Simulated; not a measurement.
# HBr, PBE: a self-consistent calculation at fixed positions

Program: an electronic-structure code (development build), plane waves with its own PAW datasets. The cell matches entry 1010385 of the Crystallography Open Database, at 1.008 times its volume per atom.

## Input

Lengths are in Å, energies in eV and positions fractional. Keys for the starting density, mixing and convergence are left out.

```yaml
crystal:
  lattice:
    - [0.0, 2.887889, 2.887889]
    - [2.887889, 0.0, 2.887889]
    - [2.887889, 2.887889, 0.0]
  atoms:
    - { symbol: H, position: [0.0, 0.0, 0.0] }
    - { symbol: Br, position: [0.5, 0.5, 0.5] }
kpoints:
  mp_grid: { grid: [5, 5, 5], shift: [0.0, 0.0, 0.0] }
magnetization:
  spin_polarized: false
scf:
  occupations: { method: fermi_dirac, width: 0.1397 }
  lower_state_search: "off"
hamiltonian:
  pseudopotentials: { kind: paw }
  xc: pbe
basis:
  ecutwfc: 420
```

## Result

- Free energy: -2796.6372 eV per cell, -1398.3186 eV per atom (its zero depends on the PAW datasets)
- Energy extrapolated to zero smearing: -2796.6026 eV per cell
- Valence electrons: 8
- k-points at the start of the run: 10
- Spin: not polarised

Electrons near each atom are the smooth valence density's integral over a sphere (radii in Å: H 0.66, Br 1.40). The spheres may overlap, only waves up to 11 Å⁻¹ are summed, and the values aren't ionic charges.

| Atom | Electrons |
|---|---|
| H 1 | 0.34 |
| Br 2 | 5.76 |

Long-wave Fourier components of the smooth valence density, as its integral over the cell times exp(-iG·r), in electrons:

| h k l | d, Å | Re | Im |
|---|---|---|---|
| 0 1 0 | 3.335 | -2.80 | 0.00 |
| 1 0 0 | 3.335 | -2.80 | 0.00 |
| 0 0 1 | 3.335 | -2.80 | 0.00 |
| 1 1 1 | 3.335 | -2.80 | 0.00 |
| 0 1 1 | 2.888 | 3.01 | 0.00 |
| 1 0 1 | 2.888 | 3.01 | 0.00 |
| 1 1 0 | 2.888 | 3.01 | 0.00 |
| 0 1 -1 | 2.042 | 1.09 | 0.00 |
| 1 0 -1 | 2.042 | 1.09 | 0.00 |
| 1 1 2 | 2.042 | 1.09 | 0.00 |
| 1 2 1 | 2.042 | 1.09 | 0.00 |
| 1 -1 0 | 2.042 | 1.09 | 0.00 |
| 2 1 1 | 2.042 | 1.09 | 0.00 |
| 0 1 2 | 1.742 | -0.08 | 0.00 |

This state isn't known to be the ground state.
